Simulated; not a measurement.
# SnAu2Cl6, a composed functional: a self-consistent calculation at fixed positions

Program: an electronic-structure code (development build), plane waves with its own PAW datasets. The cell is a known structure type with other elements put in, then strained and with its atoms displaced. It was generated, and needn't be a real material.

## Input

Lengths are in Å, energies in eV and positions fractional. Keys for the starting density, mixing and convergence are left out.

```yaml
crystal:
  lattice:
    - [0.067003, 4.647528, 4.626104]
    - [4.748705, 0.007467, 4.68564]
    - [4.786635, 4.744994, -0.030463]
  atoms:
    - { symbol: Sn, position: [0.005397, 0.005328, 0.998421] }
    - { symbol: Au, position: [0.235725, 0.24776, 0.279827] }
    - { symbol: Au, position: [0.782254, 0.744807, 0.741728] }
    - { symbol: Cl, position: [0.744988, 0.239242, 0.236698] }
    - { symbol: Cl, position: [0.266404, 0.74118, 0.215531] }
    - { symbol: Cl, position: [0.257042, 0.739785, 0.776605] }
    - { symbol: Cl, position: [0.764739, 0.241317, 0.753581] }
    - { symbol: Cl, position: [0.25363, 0.225151, 0.738876] }
    - { symbol: Cl, position: [0.788785, 0.744571, 0.251231] }
kpoints:
  mp_grid: { grid: [2, 2, 2], shift: [0, 0, 0] }
magnetization:
  spin_polarized: false
scf:
  occupations: { method: gaussian, width: 0.0988 }
hamiltonian:
  pseudopotentials: { kind: paw }
  xc:
    exchange: pbe
    correlation: pbe
    exx: { coeff: 0.269, omega: 0.183 }
basis:
  ecutwfc: 420
```

## Result

The hybrid ran on the mesh above. Its free energy and density were then corrected to a 4×4×4 mesh, by adding the change that a PBE run showed between the two meshes.

- Free energy: -38815.2366 eV per cell, -4312.8041 eV per atom (its zero depends on the PAW datasets)
- Valence electrons: 94
- k-points at the start of the run: 8
- Spin: not polarised

Electrons near each atom are the smooth valence density's integral over a sphere (radii in Å: Sn 1.40, Au 1.40, Cl 1.28). The spheres may overlap, only waves up to 11 Å⁻¹ are summed, and the values aren't ionic charges.

| Atom | Electrons |
|---|---|
| Sn 1 | 13.05 |
| Au 2 | 17.41 |
| Au 3 | 17.39 |
| Cl 4 | 6.34 |
| Cl 5 | 6.35 |
| Cl 6 | 6.31 |
| Cl 7 | 6.32 |
| Cl 8 | 6.37 |
| Cl 9 | 6.35 |

Long-wave Fourier components of the smooth valence density, as its integral over the cell times exp(-iG·r), in electrons:

| h k l | d, Å | Re | Im |
|---|---|---|---|
| 0 0 1 | 5.489 | 9.88 | 0.44 |
| 1 1 1 | 5.442 | 16.3 | -0.44 |
| 0 1 0 | 5.431 | 11.7 | -0.24 |
| 1 0 0 | 5.340 | 16.7 | -0.84 |
| 0 1 1 | 4.733 | -9.30 | 3.79 |
| 1 0 1 | 4.691 | -9.36 | 1.98 |
| 1 1 0 | 4.670 | -8.91 | 0.85 |
| 1 1 2 | 3.370 | 26.2 | -5.55 |
| 0 1 -1 | 3.342 | 25.8 | 2.60 |
| 1 2 1 | 3.335 | 26.4 | -3.28 |
| 1 0 -1 | 3.314 | 25.1 | -0.59 |
| 1 -1 0 | 3.295 | 25.4 | -1.96 |
| 2 1 1 | 3.278 | 25.6 | -3.22 |
| 1 2 2 | 2.866 | 6.78 | 0.20 |

This state isn't known to be the ground state.
